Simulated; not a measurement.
# SrNiCl6, a composed functional: a self-consistent calculation at fixed positions

Program: an electronic-structure code (development build), plane waves with its own PAW datasets. The cell is a known structure type with other elements put in, then strained and with its atoms displaced. It was generated, and needn't be a real material.

## Input

Lengths are in Å, energies in eV and positions fractional. Keys for the starting density, mixing and convergence are left out.

```yaml
crystal:
  lattice:
    - [4.299061, 2.479585, 2.648308]
    - [-4.311617, 2.453336, 2.692484]
    - [-0.02901, -4.974426, 2.708597]
  atoms:
    - { symbol: Sr, position: [0.476087, 0.494875, 0.474964] }
    - { symbol: Ni, position: [0.012401, 0.012038, 0.00139] }
    - { symbol: Cl, position: [0.29474, 0.949396, 0.293522] }
    - { symbol: Cl, position: [0.290134, 0.297581, 0.927632] }
    - { symbol: Cl, position: [0.900152, 0.276059, 0.275185] }
    - { symbol: Cl, position: [0.716105, 0.054907, 0.729782] }
    - { symbol: Cl, position: [0.068152, 0.736628, 0.752863] }
    - { symbol: Cl, position: [0.707279, 0.70435, 0.079584] }
kpoints:
  mp_grid: { grid: [4, 4, 4], shift: [0.5, 0.0, 0.0] }
magnetization:
  spin_polarized: false
scf:
  occupations: { method: gaussian, width: 0.0499 }
  lower_state_search: "off"
hamiltonian:
  pseudopotentials: { kind: paw }
  xc: { exchange: r2scan, correlation: pbe }
basis:
  ecutwfc: 500
```

## Result

- Free energy: -15911.3947 eV per cell, -1988.9243 eV per atom (its zero depends on the PAW datasets)
- Energy extrapolated to zero smearing: -15911.3939 eV per cell
- Valence electrons: 70
- k-points at the start of the run: 32
- Spin: not polarised

Electrons near each atom are the smooth valence density's integral over a sphere (radii in Å: Sr 1.40, Ni 1.38, Cl 1.28). The spheres may overlap, only waves up to 11 Å⁻¹ are summed, and the values aren't ionic charges.

| Atom | Electrons |
|---|---|
| Sr 1 | 7.89 |
| Ni 2 | 18.26 |
| Cl 3 | 6.28 |
| Cl 4 | 6.25 |
| Cl 5 | 6.27 |
| Cl 6 | 6.27 |
| Cl 7 | 6.36 |
| Cl 8 | 6.20 |

Long-wave Fourier components of the smooth valence density, as its integral over the cell times exp(-iG·r), in electrons:

| h k l | d, Å | Re | Im |
|---|---|---|---|
| 0 0 1 | 5.492 | 16.0 | -1.35 |
| 0 1 0 | 5.471 | 14.9 | -1.52 |
| 1 0 0 | 5.438 | 13.0 | -1.27 |
| 1 0 -1 | 4.309 | 19.2 | -1.98 |
| 1 -1 0 | 4.305 | 20.0 | 0.12 |
| 0 1 -1 | 4.287 | 19.4 | -1.75 |
| 0 1 1 | 3.564 | 13.8 | 0.80 |
| 1 0 1 | 3.534 | 17.2 | 1.27 |
| 1 1 0 | 3.525 | 16.2 | -1.11 |
| 1 -1 -1 | 3.407 | 17.6 | -0.44 |
| 1 -1 1 | 3.369 | 16.9 | -0.75 |
| 1 1 -1 | 3.364 | 19.3 | -1.06 |
| 0 0 2 | 2.746 | 8.68 | 2.87 |
| 0 2 0 | 2.736 | 10.5 | -1.25 |

This state isn't known to be the ground state.
